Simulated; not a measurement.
# As4BrO6K, PBE: a self-consistent calculation at fixed positions

Program: an electronic-structure code (development build), plane waves with its own PAW datasets. The cell is strained, with displaced atoms. It was generated, and needn't be a real material.

## Input

Lengths are in Å, energies in eV and positions fractional. Keys for the starting density, mixing and convergence are left out.

```yaml
crystal:
  lattice:
    - [2.648414, 4.566125, 0.025815]
    - [-2.693154, 4.591956, 0.025492]
    - [0.000549, 0.050515, 9.159838]
  atoms:
    - { symbol: As, position: [0.351419, 0.316285, 0.195068] }
    - { symbol: As, position: [0.674561, 0.67537, 0.206234] }
    - { symbol: As, position: [0.351946, 0.294014, 0.7825] }
    - { symbol: As, position: [0.688729, 0.673573, 0.781428] }
    - { symbol: Br, position: [0.002802, 0.999694, 0.001369] }
    - { symbol: O, position: [0.506427, 0.494332, 0.316073] }
    - { symbol: O, position: [0.502426, 0.017361, 0.316276] }
    - { symbol: O, position: [0.961221, 0.525847, 0.324195] }
    - { symbol: O, position: [0.011604, 0.499897, 0.66923] }
    - { symbol: O, position: [0.488922, 0.984803, 0.677351] }
    - { symbol: O, position: [0.488207, 0.498759, 0.673761] }
    - { symbol: K, position: [0.0099, 0.980632, 0.526966] }
kpoints:
  mp_grid: { grid: [4, 4, 2], shift: [0.5, 0.0, 0.0] }
magnetization:
  spin_polarized: false
scf:
  occupations: { method: fermi_dirac }
  lower_state_search: "off"
hamiltonian:
  pseudopotentials: { kind: paw }
  xc: pbe
basis:
  ecutwfc: 420
```

## Result

- Free energy: -27149.6941 eV per cell, -2262.4745 eV per atom (its zero depends on the PAW datasets)
- Energy extrapolated to zero smearing: -27149.6941 eV per cell
- Valence electrons: 112
- k-points at the start of the run: 16
- Spin: not polarised

Electrons near each atom are the smooth valence density's integral over a sphere (radii in Å: As 1.40, Br 1.40, O 0.95, K 1.40). The spheres may overlap, only waves up to 11 Å⁻¹ are summed, and the values aren't ionic charges.

| Atom | Electrons |
|---|---|
| As 1 | 14.47 |
| As 2 | 15.04 |
| As 3 | 14.97 |
| As 4 | 14.90 |
| Br 5 | 6.02 |
| O 6 | 5.66 |
| O 7 | 5.74 |
| O 8 | 5.70 |
| O 9 | 5.73 |
| O 10 | 5.87 |
| O 11 | 5.66 |
| K 12 | 7.79 |

Long-wave Fourier components of the smooth valence density, as its integral over the cell times exp(-iG·r), in electrons:

| h k l | d, Å | Re | Im |
|---|---|---|---|
| 0 0 1 | 9.159 | -2.93 | 1.67 |
| 0 1 0 | 4.633 | -18.6 | 0.23 |
| 1 0 0 | 4.595 | -23.8 | 2.50 |
| 0 0 2 | 4.580 | -49.8 | -7.70 |
| 1 1 0 | 4.579 | -27.3 | 1.57 |
| 0 1 1 | 4.144 | -1.18 | 0.20 |
| 0 1 -1 | 4.125 | -1.94 | -4.22 |
| 1 0 1 | 4.116 | -1.69 | 1.86 |
| 1 1 1 | 4.114 | -3.72 | -0.73 |
| 1 0 -1 | 4.097 | -6.08 | -1.76 |
| 1 1 -1 | 4.077 | -4.26 | 1.65 |
| 0 1 2 | 3.266 | 27.4 | 1.14 |
| 1 1 2 | 3.256 | 35.7 | -0.37 |
| 1 0 2 | 3.253 | 30.1 | -2.42 |

This state isn't known to be the ground state.
